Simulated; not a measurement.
# BPd3Nd, r2SCAN: a self-consistent calculation at fixed positions

Program: an electronic-structure code (development build), plane waves with its own PAW datasets. The cell matches entry 1511260 of the Crystallography Open Database, at 1.030 times its volume per atom.

## Input

Lengths are in Å, energies in eV and positions fractional. Keys for the starting density, mixing and convergence are left out.

```yaml
crystal:
  lattice:
    - [4.22809092, 0.0, 0.0]
    - [0.0, 4.22809092, 0.0]
    - [0.0, 0.0, 4.22809092]
  atoms:
    - { symbol: B, position: [0.5, 0.5, 0.5] }
    - { symbol: Pd, position: [0.0, 0.5, 0.5] }
    - { symbol: Pd, position: [0.5, 0.0, 0.5] }
    - { symbol: Pd, position: [0.5, 0.5, 0.0] }
    - { symbol: Nd, position: [0.0, 0.0, 0.0] }
kpoints:
  mp_grid: { grid: [4, 4, 4], shift: [0.0, 0.0, 0.0] }
magnetization:
  spin_polarized: false
scf:
  occupations: { method: fermi_dirac }
  lower_state_search: standard
hamiltonian:
  pseudopotentials: { kind: paw }
  xc: r2scan
basis:
  ecutwfc: 500
```

## Result

- Free energy: -28458.8005 eV per cell, -5691.7601 eV per atom (its zero depends on the PAW datasets)
- Energy extrapolated to zero smearing: -28458.5991 eV per cell
- Valence electrons: 71
- k-points at the start of the run: 36 (the crystal's symmetry wasn't imposed)
- Spin: not polarised

Electrons near each atom are the smooth valence density's integral over a sphere (radii in Å: B 1.15, Pd 1.40, Nd 1.40). The spheres may overlap, only waves up to 11 Å⁻¹ are summed, and the values aren't ionic charges.

| Atom | Electrons |
|---|---|
| B 1 | 3.23 |
| Pd 2 | 17.63 |
| Pd 3 | 17.63 |
| Pd 4 | 17.63 |
| Nd 5 | 11.63 |

Long-wave Fourier components of the smooth valence density, as its integral over the cell times exp(-iG·r), in electrons:

| h k l | d, Å | Re | Im |
|---|---|---|---|
| 0 0 1 | 4.228 | -7.15 | 0.00 |
| 0 1 0 | 4.228 | -7.15 | 0.00 |
| 1 0 0 | 4.228 | -7.15 | 0.00 |
| 0 1 1 | 2.990 | -3.81 | 0.00 |
| 0 1 -1 | 2.990 | -3.81 | 0.00 |
| 1 0 1 | 2.990 | -3.81 | 0.00 |
| 1 0 -1 | 2.990 | -3.81 | 0.00 |
| 1 1 0 | 2.990 | -3.81 | 0.00 |
| 1 -1 0 | 2.990 | -3.81 | 0.00 |
| 1 1 1 | 2.441 | 32.7 | 0.00 |
| 1 1 -1 | 2.441 | 32.7 | 0.00 |
| 1 -1 1 | 2.441 | 32.7 | 0.00 |
| 1 -1 -1 | 2.441 | 32.7 | 0.00 |
| 0 0 2 | 2.114 | 28.2 | 0.00 |

This state isn't known to be the ground state.
